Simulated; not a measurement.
# NaLu, PBE: a self-consistent calculation at fixed positions

Program: an electronic-structure code (development build), plane waves with its own PAW datasets. The cell is a known structure type with other elements put in, then strained and with its atoms displaced. It was generated, and needn't be a real material.

## Input

Lengths are in Å, energies in eV and positions fractional. Keys for the starting density, mixing and convergence are left out.

```yaml
crystal:
  lattice:
    - [3.524766, -0.006686, 0.008057]
    - [-0.006686, 3.517861, -0.010198]
    - [0.008057, -0.010198, 3.497584]
  atoms:
    - { symbol: Na, position: [0.505702, 0.551441, 0.517] }
    - { symbol: Lu, position: [0.00732, 0.014462, 0.022981] }
kpoints:
  mp_grid: { grid: [5, 5, 5], shift: [0.0, 0.0, 0.5] }
magnetization:
  spin_polarized: false
scf:
  occupations: { method: fermi_dirac }
  lower_state_search: "off"
hamiltonian:
  pseudopotentials: { kind: paw }
  xc: pbe
basis:
  ecutwfc: 420
```

## Result

- Free energy: -16217.1465 eV per cell, -8108.5732 eV per atom (its zero depends on the PAW datasets)
- Energy extrapolated to zero smearing: -16217.1135 eV per cell
- Valence electrons: 34
- k-points at the start of the run: 63
- Spin: not polarised

Electrons near each atom are the smooth valence density's integral over a sphere (radii in Å: Na 1.40, Lu 1.40). The spheres may overlap, only waves up to 11 Å⁻¹ are summed, and the values aren't ionic charges.

| Atom | Electrons |
|---|---|
| Na 1 | 8.68 |
| Lu 2 | 22.92 |

Long-wave Fourier components of the smooth valence density, as its integral over the cell times exp(-iG·r), in electrons:

| h k l | d, Å | Re | Im |
|---|---|---|---|
| 1 0 0 | 3.525 | 11.5 | -0.60 |
| 0 1 0 | 3.518 | 11.8 | 0.55 |
| 0 0 1 | 3.498 | 11.4 | -1.92 |
| 1 -1 0 | 2.495 | 21.0 | 2.40 |
| 1 0 1 | 2.488 | 20.9 | -3.73 |
| 0 1 -1 | 2.487 | 21.1 | -0.48 |
| 1 1 0 | 2.485 | 20.7 | -4.19 |
| 1 0 -1 | 2.477 | 21.1 | 1.92 |
| 0 1 1 | 2.473 | 20.2 | -6.04 |
| 1 -1 1 | 2.038 | 7.49 | -2.24 |
| 1 1 -1 | 2.027 | 7.58 | 1.43 |
| 1 1 1 | 2.025 | 7.47 | -1.14 |
| 1 -1 -1 | 2.024 | 7.58 | 0.34 |
| 2 0 0 | 1.762 | 15.7 | -1.35 |

This state isn't known to be the ground state.
